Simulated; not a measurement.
# Rb2Cl6Pb, PBE: a self-consistent calculation at fixed positions

Program: an electronic-structure code (development build), plane waves with its own PAW datasets. The cell matches entry 1541551 of the Crystallography Open Database, at 0.996 times its volume per atom.

## Input

Lengths are in Å, energies in eV and positions fractional. Keys for the starting density, mixing and convergence are left out.

```yaml
crystal:
  lattice:
    - [0.0, 5.102004, 5.102004]
    - [5.102004, 0.0, 5.102004]
    - [5.102004, 5.102004, 0.0]
  atoms:
    - { symbol: Rb, position: [0.25, 0.25, 0.25] }
    - { symbol: Rb, position: [0.75, 0.75, 0.75] }
    - { symbol: Cl, position: [0.76, 0.24, 0.24] }
    - { symbol: Cl, position: [0.24, 0.76, 0.24] }
    - { symbol: Cl, position: [0.24, 0.76, 0.76] }
    - { symbol: Cl, position: [0.76, 0.24, 0.76] }
    - { symbol: Cl, position: [0.24, 0.24, 0.76] }
    - { symbol: Cl, position: [0.76, 0.76, 0.24] }
    - { symbol: Pb, position: [0.0, 0.0, 0.0] }
kpoints:
  mp_grid: { grid: [3, 3, 3], shift: [0.0, 0.0, 0.0] }
magnetization:
  spin_polarized: false
scf:
  occupations: { method: fermi_dirac }
  lower_state_search: "off"
hamiltonian:
  pseudopotentials: { kind: paw }
  xc: pbe
basis:
  ecutwfc: 420
```

## Result

- Free energy: -24929.4209 eV per cell, -2769.9357 eV per atom (its zero depends on the PAW datasets)
- Energy extrapolated to zero smearing: -24929.4209 eV per cell
- Valence electrons: 74
- k-points at the start of the run: 4
- Spin: not polarised

Electrons near each atom are the smooth valence density's integral over a sphere (radii in Å: Rb 1.40, Cl 1.28, Pb 1.40). The spheres may overlap, only waves up to 11 Å⁻¹ are summed, and the values aren't ionic charges.

| Atom | Electrons |
|---|---|
| Rb 1 | 7.44 |
| Rb 2 | 7.44 |
| Cl 3 | 6.23 |
| Cl 4 | 6.23 |
| Cl 5 | 6.23 |
| Cl 6 | 6.23 |
| Cl 7 | 6.23 |
| Cl 8 | 6.23 |
| Pb 9 | 12.19 |

Long-wave Fourier components of the smooth valence density, as its integral over the cell times exp(-iG·r), in electrons:

| h k l | d, Å | Re | Im |
|---|---|---|---|
| 0 1 0 | 5.891 | 13.6 | 0.00 |
| 1 0 0 | 5.891 | 13.6 | 0.00 |
| 1 1 1 | 5.891 | 13.6 | 0.00 |
| 0 0 1 | 5.891 | 13.6 | 0.00 |
| 0 1 1 | 5.102 | 8.88 | 0.00 |
| 1 0 1 | 5.102 | 8.88 | 0.00 |
| 1 1 0 | 5.102 | 8.88 | 0.00 |
| 1 2 1 | 3.608 | 10.2 | 0.00 |
| 1 -1 0 | 3.608 | 10.2 | 0.00 |
| 2 1 1 | 3.608 | 10.2 | 0.00 |
| 0 1 -1 | 3.608 | 10.2 | 0.00 |
| 1 0 -1 | 3.608 | 10.2 | 0.00 |
| 1 1 2 | 3.608 | 10.2 | 0.00 |
| 0 2 1 | 3.077 | 7.12 | 0.00 |

This state isn't known to be the ground state.
